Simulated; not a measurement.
# Hf8Si7SnPd8, a composed functional: a self-consistent calculation at fixed positions

Program: an electronic-structure code (development build), plane waves with its own PAW datasets. The cell is a crystal's, with a point defect. It was generated, and needn't be a real material.

## Input

Lengths are in Å, energies in eV and positions fractional. Keys for the starting density, mixing and convergence are left out.

```yaml
crystal:
  lattice:
    - [6.596811, 3.991423, 0.055033]
    - [-6.603436, 4.002658, -0.060584]
    - [0.066564, -0.00542, 7.695524]
  atoms:
    - { symbol: Hf, position: [0.126323, 0.104529, 0.174301] }
    - { symbol: Hf, position: [0.636681, 0.608685, 0.194012] }
    - { symbol: Hf, position: [0.613105, 0.129234, 0.689201] }
    - { symbol: Hf, position: [0.106973, 0.629926, 0.680543] }
    - { symbol: Hf, position: [0.889619, 0.3614, 0.320051] }
    - { symbol: Hf, position: [0.391459, 0.854174, 0.315234] }
    - { symbol: Hf, position: [0.366406, 0.384852, 0.81943] }
    - { symbol: Hf, position: [0.864009, 0.891532, 0.817043] }
    - { symbol: Si, position: [0.013332, 0.252405, 0.628498] }
    - { symbol: Si, position: [0.484697, 0.732601, 0.627216] }
    - { symbol: Si, position: [0.743844, 0.009139, 0.127166] }
    - { symbol: Sn, position: [0.243535, 0.508018, 0.136354] }
    - { symbol: Si, position: [0.762331, 0.480594, 0.876797] }
    - { symbol: Si, position: [0.246386, 0.988453, 0.860037] }
    - { symbol: Si, position: [0.492938, 0.258647, 0.371239] }
    - { symbol: Si, position: [0.997916, 0.756272, 0.37528] }
    - { symbol: Pd, position: [0.179387, 0.046502, 0.564754] }
    - { symbol: Pd, position: [0.693305, 0.56009, 0.558216] }
    - { symbol: Pd, position: [0.573346, 0.206385, 0.054225] }
    - { symbol: Pd, position: [0.055274, 0.691107, 0.063647] }
    - { symbol: Pd, position: [0.949508, 0.303286, 0.953147] }
    - { symbol: Pd, position: [0.460248, 0.814876, 0.932036] }
    - { symbol: Pd, position: [0.310584, 0.451019, 0.438026] }
    - { symbol: Pd, position: [0.805246, 0.955252, 0.450301] }
kpoints:
  mp_grid: { grid: [3, 3, 3], shift: [0.5, 0.0, 0.0] }
magnetization:
  spin_polarized: false
scf:
  occupations: { method: fermi_dirac }
  lower_state_search: "off"
hamiltonian:
  pseudopotentials: { kind: paw }
  xc:
    exchange: { pbe: { weight: 1.0, kappa: 1.019, mu: 0.1058 } }
    correlation: pbe
basis:
  ecutwfc: 420
```

## Result

- Free energy: -189808.4579 eV per cell, -7908.6857 eV per atom (its zero depends on the PAW datasets)
- Energy extrapolated to zero smearing: -189808.3660 eV per cell
- Valence electrons: 394
- k-points at the start of the run: 14
- Spin: not polarised

Electrons near each atom are the smooth valence density's integral over a sphere (radii in Å: Hf 1.40, Si 1.40, Sn 1.40, Pd 1.40). The spheres may overlap, only waves up to 11 Å⁻¹ are summed, and the values aren't ionic charges.

| Atom | Electrons |
|---|---|
| Hf 1 | 23.90 |
| Hf 2 | 23.93 |
| Hf 3 | 23.91 |
| Hf 4 | 23.96 |
| Hf 5 | 23.96 |
| Hf 6 | 23.95 |
| Hf 7 | 23.89 |
| Hf 8 | 23.89 |
| Si 9 | 3.67 |
| Si 10 | 3.72 |
| Si 11 | 3.70 |
| Sn 12 | 12.97 |
| Si 13 | 3.68 |
| Si 14 | 3.62 |
| Si 15 | 3.53 |
| Si 16 | 3.63 |
| Pd 17 | 17.53 |
| Pd 18 | 17.47 |
| Pd 19 | 17.53 |
| Pd 20 | 17.54 |
| Pd 21 | 17.63 |
| Pd 22 | 17.53 |
| Pd 23 | 17.64 |
| Pd 24 | 17.47 |

Long-wave Fourier components of the smooth valence density, as its integral over the cell times exp(-iG·r), in electrons:

| h k l | d, Å | Re | Im |
|---|---|---|---|
| 0 0 1 | 7.695 | 6.23 | -6.19 |
| 0 1 0 | 6.843 | -9.18 | 0.73 |
| 1 0 0 | 6.833 | 3.23 | -4.14 |
| 1 -1 0 | 6.599 | -0.90 | 15.6 |
| 0 1 -1 | 5.139 | -4.51 | -17.6 |
| 1 0 1 | 5.129 | -5.18 | -6.73 |
| 1 0 -1 | 5.089 | 6.63 | -3.55 |
| 0 1 1 | 5.088 | -1.72 | 7.19 |
| 1 -1 1 | 5.053 | 4.49 | 5.21 |
| 1 -1 -1 | 4.967 | -11.0 | 2.28 |
| 1 1 0 | 3.997 | 5.99 | 8.21 |
| 1 -2 0 | 3.857 | 2.24 | -3.50 |
| 2 -1 0 | 3.852 | 8.70 | -3.55 |
| 0 0 2 | 3.847 | -27.5 | -8.02 |

This state isn't known to be the ground state.
